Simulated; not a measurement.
# N2C4H10, PBE: a self-consistent calculation at fixed positions

Program: an electronic-structure code (development build), plane waves with its own PAW datasets. The system is an isolated atom, molecule or cluster in a periodic box.

## Input

Lengths are in Å, energies in eV and positions fractional. Keys for the starting density, mixing and convergence are left out.

```yaml
crystal:
  lattice:
    - [12.590068, 0.0, 0.0]
    - [0.0, 14.67424, 0.0]
    - [0.0, 0.0, 14.028087]
  atoms:
    - { symbol: "N", position: [0.522875354, 0.545166433, 0.408733219] }
    - { symbol: C, position: [0.503223903, 0.592477392, 0.485066198] }
    - { symbol: C, position: [0.512967839, 0.551950096, 0.584679159] }
    - { symbol: "N", position: [0.52853229, 0.6213502, 0.656160004] }
    - { symbol: C, position: [0.55472348, 0.451166589, 0.414015024] }
    - { symbol: C, position: [0.456984245, 0.39692238, 0.450829708] }
    - { symbol: H, position: [0.485263801, 0.664288233, 0.482919327] }
    - { symbol: H, position: [0.435952937, 0.514738521, 0.600524047] }
    - { symbol: H, position: [0.581745742, 0.503556063, 0.591594338] }
    - { symbol: H, position: [0.591876082, 0.6575873, 0.637376338] }
    - { symbol: H, position: [0.462145552, 0.671300362, 0.651625428] }
    - { symbol: H, position: [0.6168871, 0.439524112, 0.457877392] }
    - { symbol: H, position: [0.566309453, 0.429137278, 0.343839996] }
    - { symbol: H, position: [0.3831129, 0.426109782, 0.431213172] }
    - { symbol: H, position: [0.464734205, 0.328699638, 0.419915258] }
    - { symbol: H, position: [0.465776309, 0.389767174, 0.528569518] }
kpoints:
  mp_grid: { grid: [1, 1, 1], shift: [0.0, 0.0, 0.0] }
magnetization:
  spin_polarized: false
scf:
  occupations: { method: fermi_dirac, width: 0.0165 }
  lower_state_search: "off"
hamiltonian:
  pseudopotentials: { kind: paw }
  xc: pbe
basis:
  ecutwfc: 420
```

## Result

- Free energy: -1930.9443 eV per cell, -120.6840 eV per atom (its zero depends on the PAW datasets)
- Energy extrapolated to zero smearing: -1930.9443 eV per cell
- Valence electrons: 36
- k-points at the start of the run: 1
- Spin: not polarised

Electrons near each atom are the smooth valence density's integral over a sphere (radii in Å: N 1.02, C 1.06, H 0.66). The spheres may overlap, only waves up to 11 Å⁻¹ are summed, and the values aren't ionic charges.

| Atom | Electrons |
|---|---|
| N 1 | 5.39 |
| C 2 | 4.76 |
| C 3 | 4.71 |
| N 4 | 5.42 |
| C 5 | 4.88 |
| C 6 | 4.62 |
| H 7 | 0.89 |
| H 8 | 0.83 |
| H 9 | 0.84 |
| H 10 | 1.02 |
| H 11 | 0.82 |
| H 12 | 0.99 |
| H 13 | 0.95 |
| H 14 | 0.91 |
| H 15 | 0.87 |
| H 16 | 0.87 |

Long-wave Fourier components of the smooth valence density, as its integral over the cell times exp(-iG·r), in electrons:

| h k l | d, Å | Re | Im |
|---|---|---|---|
| 0 1 0 | 14.674 | -29.5 | 4.59 |
| 0 0 1 | 14.028 | -29.0 | 0.50 |
| 1 0 0 | 12.590 | -33.5 | 2.52 |
| 0 1 1 | 10.140 | 18.1 | -1.96 |
| 0 1 -1 | 10.140 | 29.8 | -3.01 |
| 1 1 0 | 9.555 | 25.9 | -7.07 |
| 1 -1 0 | 9.555 | 29.0 | 2.28 |
| 1 0 1 | 9.370 | 26.7 | -2.21 |
| 1 0 -1 | 9.370 | 27.2 | -0.93 |
| 1 1 1 | 7.897 | -15.8 | 3.31 |
| 1 1 -1 | 7.897 | -26.4 | 5.21 |
| 1 -1 1 | 7.897 | -28.9 | -0.77 |
| 1 -1 -1 | 7.897 | -18.0 | -1.31 |
| 0 2 0 | 7.337 | 14.6 | -6.17 |

This state isn't known to be the ground state.
